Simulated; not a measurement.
# CdV3N, a composed functional: a self-consistent calculation at fixed positions

Program: an electronic-structure code (development build), plane waves with its own PAW datasets. The cell is a known structure type with other elements put in, at an estimated volume. It was generated, and needn't be a real material.

## Input

Lengths are in Å, energies in eV and positions fractional. Keys for the starting density, mixing and convergence are left out.

```yaml
crystal:
  lattice:
    - [4.024214, 0.0, 0.0]
    - [0.0, 4.024214, 0.0]
    - [0.0, 0.0, 4.024214]
  atoms:
    - { symbol: Cd, position: [0.0, 0.0, 0.0], spin: 0.0 }
    - { symbol: V, position: [0.0, 0.5, 0.5], spin: 2.0 }
    - { symbol: V, position: [0.5, 0.0, 0.5], spin: -2.0 }
    - { symbol: V, position: [0.5, 0.5, 0.0], spin: 2.0 }
    - { symbol: "N", position: [0.5, 0.5, 0.5], spin: 0.0 }
kpoints:
  mp_grid: { grid: [5, 5, 5], shift: [0, 0, 0] }
magnetization:
  spin_polarized: true
scf:
  occupations: { method: fermi_dirac, width: 0.0115 }
hamiltonian:
  pseudopotentials: { kind: paw }
  xc:
    exchange: pbe
    correlation: pbe
    exx: { coeff: 0.197, omega: 0.33 }
basis:
  ecutwfc: 420
```

## Result

- Free energy: -17377.4176 eV per cell, -3475.4835 eV per atom (its zero depends on the PAW datasets)
- Energy extrapolated to zero smearing: -17377.4174 eV per cell
- Valence electrons: 64
- k-points at the start of the run: 18
- Spin: collinear
- Total spin moment of the cell: about 1.2 μB

Electrons near each atom are the smooth valence density's integral over a sphere (radii in Å: Cd 1.40, V 1.40, N 1.02). The spheres may overlap, only waves up to 11 Å⁻¹ are summed, and the values aren't ionic charges. The spin moments are the program's own, from other spheres that don't overlap.

| Atom | Electrons | Spin moment, μB |
|---|---|---|
| Cd 1 | 19.15 | -0.02 |
| V 2 | 12.52 | 1.20 |
| V 3 | 12.54 | -1.45 |
| V 4 | 12.52 | 1.20 |
| N 5 | 5.18 | -0.04 |

Long-wave Fourier components of the smooth valence density, as its integral over the cell times exp(-iG·r), in electrons:

| h k l | d, Å | Re | Im |
|---|---|---|---|
| 0 0 1 | 4.024 | 1.89 | 0.00 |
| 0 1 0 | 4.024 | 1.93 | 0.00 |
| 1 0 0 | 4.024 | 1.89 | 0.00 |
| 0 1 1 | 2.845 | 8.16 | 0.00 |
| 0 1 -1 | 2.845 | 8.16 | 0.00 |
| 1 0 1 | 2.845 | 8.20 | 0.00 |
| 1 0 -1 | 2.845 | 8.20 | 0.00 |
| 1 1 0 | 2.845 | 8.16 | 0.00 |
| 1 -1 0 | 2.845 | 8.16 | 0.00 |
| 1 1 1 | 2.323 | 28.2 | 0.00 |
| 1 1 -1 | 2.323 | 28.2 | 0.00 |
| 1 -1 1 | 2.323 | 28.2 | 0.00 |
| 1 -1 -1 | 2.323 | 28.2 | 0.00 |
| 0 0 2 | 2.012 | 28.6 | 0.00 |

This state isn't known to be the ground state.
